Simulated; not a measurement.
# Cs2MoI6, PBE: a self-consistent calculation at fixed positions

Program: an electronic-structure code (development build), plane waves with its own PAW datasets. The cell is a known structure type with other elements put in, then strained and with its atoms displaced. It was generated, and needn't be a real material.

## Input

Lengths are in Å, energies in eV and positions fractional. Keys for the starting density, mixing and convergence are left out.

```yaml
crystal:
  lattice:
    - [-0.01209, 5.699694, 5.678395]
    - [5.667432, 0.001104, 5.665201]
    - [5.680214, 5.699282, -0.011678]
  atoms:
    - { symbol: Cs, position: [0.234185, 0.227977, 0.260765] }
    - { symbol: Cs, position: [0.753308, 0.718047, 0.766528] }
    - { symbol: Mo, position: [0.018156, 0.013693, 0.005976] }
    - { symbol: I, position: [0.230962, 0.717411, 0.23587] }
    - { symbol: I, position: [0.231172, 0.767482, 0.763053] }
    - { symbol: I, position: [0.764107, 0.265491, 0.728472] }
    - { symbol: I, position: [0.770098, 0.201962, 0.252146] }
    - { symbol: I, position: [0.241924, 0.195355, 0.794923] }
    - { symbol: I, position: [0.70303, 0.784265, 0.237325] }
kpoints:
  mp_grid: { grid: [3, 3, 3], shift: [0.5, 0.0, 0.5] }
magnetization:
  spin_polarized: false
scf:
  occupations: { method: fermi_dirac }
  lower_state_search: "off"
hamiltonian:
  pseudopotentials: { kind: paw }
  xc: pbe
basis:
  ecutwfc: 420
```

## Result

- Free energy: -61380.2977 eV per cell, -6820.0331 eV per atom (its zero depends on the PAW datasets)
- Energy extrapolated to zero smearing: -61380.1361 eV per cell
- Valence electrons: 134
- k-points at the start of the run: 14
- Spin: not polarised

Electrons near each atom are the smooth valence density's integral over a sphere (radii in Å: Cs 1.40, Mo 1.40, I 1.40). The spheres may overlap, only waves up to 11 Å⁻¹ are summed, and the values aren't ionic charges.

| Atom | Electrons |
|---|---|
| Cs 1 | 6.69 |
| Cs 2 | 6.69 |
| Mo 3 | 12.84 |
| I 4 | 15.16 |
| I 5 | 15.13 |
| I 6 | 15.09 |
| I 7 | 15.20 |
| I 8 | 15.32 |
| I 9 | 15.10 |

Long-wave Fourier components of the smooth valence density, as its integral over the cell times exp(-iG·r), in electrons:

| h k l | d, Å | Re | Im |
|---|---|---|---|
| 1 0 0 | 6.575 | 16.0 | -1.77 |
| 0 0 1 | 6.574 | 18.0 | -1.17 |
| 1 1 1 | 6.556 | 20.7 | -1.26 |
| 0 1 0 | 6.554 | 21.5 | -0.05 |
| 1 0 1 | 5.699 | 26.4 | -4.31 |
| 0 1 1 | 5.680 | 27.8 | -0.21 |
| 1 1 0 | 5.678 | 27.8 | -7.10 |
| 1 0 -1 | 4.024 | -5.01 | -9.82 |
| 1 1 2 | 4.023 | -4.97 | -8.44 |
| 1 -1 0 | 4.023 | -6.65 | 4.33 |
| 2 1 1 | 4.023 | -3.41 | -13.0 |
| 0 1 -1 | 4.022 | -3.52 | 3.17 |
| 1 2 1 | 4.007 | -6.42 | -3.16 |
| 2 0 1 | 3.436 | -1.10 | -5.46 |

This state isn't known to be the ground state.
